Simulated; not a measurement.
# CoS4Mo2, r2SCAN +U: a self-consistent calculation at fixed positions

Program: an electronic-structure code (development build), plane waves with its own PAW datasets. The cell is a slab in vacuum. It was generated, and needn't be a real material.

## Input

Lengths are in Å, energies in eV and positions fractional. Keys for the starting density, mixing and convergence are left out.

```yaml
crystal:
  lattice:
    - [6.382188, 0.0, 0.0]
    - [-2.433438, 5.572013, 0.0]
    - [0.0, 0.0, 12.576615]
  symmetry: { detect: false, time_reversal: true }
  atoms:
    - { symbol: Co, position: [0.958598, 0.958574, 0.110104], spin: 3.0 }
    - { symbol: S, position: [0.600571, 0.956008, 0.208073] }
    - { symbol: S, position: [0.249173, 0.991444, 0.030782] }
    - { symbol: S, position: [0.108649, 0.375866, 0.135543] }
    - { symbol: S, position: [0.68056, 0.520759, 0.096954] }
    - { symbol: Mo, position: [0.40842, 0.229058, 0.190214], spin: 2.0 }
    - { symbol: Mo, position: [0.445302, 0.676898, 0.074558], spin: 2.0 }
kpoints:
  mp_grid: { grid: [3, 3, 1], shift: [0.5, 0.0, 0.0] }
magnetization:
  spin_polarized: true
scf:
  occupations: { method: cold, width: 0.0569 }
  lower_state_search: standard
hamiltonian:
  pseudopotentials: { kind: paw }
  xc: r2scan
  hubbard:
    projectors: all-electron-ortho-atomic
    sites: [{ species: Co, l: d, u_eff: 2.89 }]
basis:
  ecutwfc: 500
```

## Result

- Free energy: -18687.6210 eV per cell, -2669.6601 eV per atom (its zero depends on the PAW datasets)
- Energy extrapolated to zero smearing: -18687.6210 eV per cell
- Valence electrons: 69
- k-points at the start of the run: 5
- Spin: collinear
- Total spin moment of the cell: about 3.0 μB

Electrons near each atom are the smooth valence density's integral over a sphere (radii in Å: Co 1.39, S 1.32, Mo 1.40). The spheres may overlap, only waves up to 11 Å⁻¹ are summed, and the values aren't ionic charges. The spin moments are the program's own, from other spheres that don't overlap.

| Atom | Electrons | Spin moment, μB |
|---|---|---|
| Co 1 | 16.51 | 2.17 |
| S 2 | 5.45 | 0.02 |
| S 3 | 5.53 | 0.04 |
| S 4 | 5.44 | 0.06 |
| S 5 | 5.79 | 0.02 |
| Mo 6 | 12.65 | 1.37 |
| Mo 7 | 12.92 | -0.97 |

Eigenvalues of the Hubbard occupation matrices (spin up; spin down):

- Co 1 3d: 0.95 0.98 0.99 0.99 1.00; 0.05 0.07 0.54 0.95 0.98

Long-wave Fourier components of the smooth valence density, as the integral over the cell of the density times exp(-iG·r), in electrons:

| h k l | d, Å | Re | Im |
|---|---|---|---|
| 0 0 1 | 12.577 | 45.3 | -43.4 |
| 0 0 2 | 6.288 | 2.62 | -47.3 |
| 1 0 0 | 5.849 | -7.92 | -6.96 |
| 0 1 0 | 5.572 | 12.4 | 1.65 |
| 1 0 1 | 5.303 | -4.75 | 1.19 |
| 1 0 -1 | 5.303 | 1.11 | -11.3 |
| 1 -1 0 | 5.207 | 19.9 | 0.80 |
| 0 1 1 | 5.094 | 3.08 | -1.82 |
| 0 1 -1 | 5.094 | 11.0 | 14.9 |
| 1 -1 1 | 4.811 | 14.6 | -10.3 |
| 1 -1 -1 | 4.811 | 15.2 | 14.7 |
| 1 0 2 | 4.283 | 2.56 | -1.38 |
| 1 0 -2 | 4.283 | 7.45 | -1.77 |
| 0 0 3 | 4.192 | -18.3 | -23.6 |

This state isn't known to be the ground state.
